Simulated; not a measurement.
# Sn, a composed functional: a self-consistent calculation at fixed positions

Program: an electronic-structure code (development build), plane waves with its own PAW datasets. The system is an isolated atom, molecule or cluster in a periodic box.

## Input

Lengths are in Å, energies in eV and positions fractional. Keys for the starting density, mixing and convergence are left out.

```yaml
crystal:
  lattice:
    - [8.313903, 0.0, 0.0]
    - [0.0, 7.701538, 0.0]
    - [0.0, 0.0, 7.828597]
  atoms:
    - { symbol: Sn, position: [0.5, 0.5, 0.5], spin: 2.0 }
kpoints:
  mp_grid: { grid: [1, 1, 1], shift: [0.0, 0.0, 0.0] }
magnetization:
  spin_polarized: true
scf:
  occupations: { method: fermi_dirac, width: 0.0333 }
hamiltonian:
  pseudopotentials: { kind: paw }
  xc: { exchange: slater, correlation: lda }
basis:
  ecutwfc: 420
```

## Result

- Free energy: -5875.5808 eV per cell, -5875.5808 eV per atom (its zero depends on the PAW datasets)
- Energy extrapolated to zero smearing: -5875.5491 eV per cell
- Valence electrons: 14
- k-points at the start of the run: 1
- Spin: collinear
- Total spin moment of the cell: about 2.0 μB

Electrons near each atom are the smooth valence density's integral over a sphere (radii in Å: Sn 1.40). The spheres may overlap, only waves up to 11 Å⁻¹ are summed, and the values aren't ionic charges. The spin moments are the program's own, from other spheres that don't overlap.

| Atom | Electrons | Spin moment, μB |
|---|---|---|
| Sn 1 | 12.00 | 1.97 |

Long-wave Fourier components of the smooth valence density, as its integral over the cell times exp(-iG·r), in electrons:

| h k l | d, Å | Re | Im |
|---|---|---|---|
| 1 0 0 | 8.314 | -12.8 | 0.00 |
| 0 0 1 | 7.829 | -12.6 | 0.00 |
| 0 1 0 | 7.702 | -12.6 | 0.00 |
| 1 0 1 | 5.699 | 11.6 | 0.00 |
| 1 0 -1 | 5.699 | 11.6 | 0.00 |
| 1 1 0 | 5.650 | 11.6 | 0.00 |
| 1 -1 0 | 5.650 | 11.6 | 0.00 |
| 0 1 1 | 5.490 | 11.5 | 0.00 |
| 0 1 -1 | 5.490 | 11.5 | 0.00 |
| 1 1 1 | 4.581 | -10.7 | 0.00 |
| 1 1 -1 | 4.581 | -10.7 | 0.00 |
| 1 -1 1 | 4.581 | -10.7 | 0.00 |
| 1 -1 -1 | 4.581 | -10.7 | 0.00 |
| 2 0 0 | 4.157 | 10.1 | 0.00 |

This state isn't known to be the ground state.
